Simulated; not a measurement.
# PtK2Cl5, PBE: a self-consistent calculation at fixed positions

Program: an electronic-structure code (development build), plane waves with its own PAW datasets. The cell is a crystal's, with a point defect. It was generated, and needn't be a real material.

## Input

Lengths are in Å, energies in eV and positions fractional. Keys for the starting density, mixing and convergence are left out.

```yaml
crystal:
  lattice:
    - [0.00519, 4.79024, 4.80079]
    - [4.836212, 0.002783, 4.803197]
    - [4.853315, 4.80975, -0.01432]
  atoms:
    - { symbol: Pt, position: [0.986873, 0.013404, 0.002357] }
    - { symbol: K, position: [0.22269, 0.262413, 0.275502] }
    - { symbol: K, position: [0.742733, 0.745551, 0.775513] }
    - { symbol: Cl, position: [0.772088, 0.254533, 0.260865] }
    - { symbol: Cl, position: [0.227393, 0.726668, 0.261751] }
    - { symbol: Cl, position: [0.778958, 0.202, 0.752974] }
    - { symbol: Cl, position: [0.236549, 0.266812, 0.75278] }
    - { symbol: Cl, position: [0.774945, 0.797001, 0.233947] }
kpoints:
  mp_grid: { grid: [3, 3, 3], shift: [0.0, 0.0, 0.0] }
magnetization:
  spin_polarized: false
scf:
  occupations: { method: fermi_dirac }
  lower_state_search: "off"
hamiltonian:
  pseudopotentials: { kind: paw }
  xc: pbe
basis:
  ecutwfc: 420
```

## Result

- Free energy: -21004.4510 eV per cell, -2625.5564 eV per atom (its zero depends on the PAW datasets)
- Energy extrapolated to zero smearing: -21004.3942 eV per cell
- Valence electrons: 71
- k-points at the start of the run: 14
- Spin: not polarised

Electrons near each atom are the smooth valence density's integral over a sphere (radii in Å: Pt 1.40, K 1.40, Cl 1.28). The spheres may overlap, only waves up to 11 Å⁻¹ are summed, and the values aren't ionic charges.

| Atom | Electrons |
|---|---|
| Pt 1 | 17.33 |
| K 2 | 7.81 |
| K 3 | 7.80 |
| Cl 4 | 6.19 |
| Cl 5 | 6.22 |
| Cl 6 | 6.33 |
| Cl 7 | 6.22 |
| Cl 8 | 6.52 |

Long-wave Fourier components of the smooth valence density, as its integral over the cell times exp(-iG·r), in electrons:

| h k l | d, Å | Re | Im |
|---|---|---|---|
| 0 0 1 | 5.581 | 15.2 | -6.01 |
| 1 1 1 | 5.559 | 16.1 | -6.25 |
| 0 1 0 | 5.555 | 16.2 | -7.13 |
| 1 0 0 | 5.551 | 20.1 | 6.94 |
| 0 1 1 | 4.842 | 16.9 | 1.86 |
| 1 1 0 | 4.809 | 6.35 | 2.58 |
| 1 0 1 | 4.798 | 6.11 | 1.36 |
| 1 0 -1 | 3.416 | 18.4 | 5.26 |
| 1 1 2 | 3.416 | 18.7 | -3.94 |
| 1 2 1 | 3.408 | 19.2 | 4.87 |
| 0 1 -1 | 3.403 | 11.2 | 0.58 |
| 1 -1 0 | 3.401 | 18.9 | 7.21 |
| 2 1 1 | 3.391 | 11.1 | 0.37 |
| 0 1 2 | 2.922 | 10.8 | 1.96 |

This state isn't known to be the ground state.
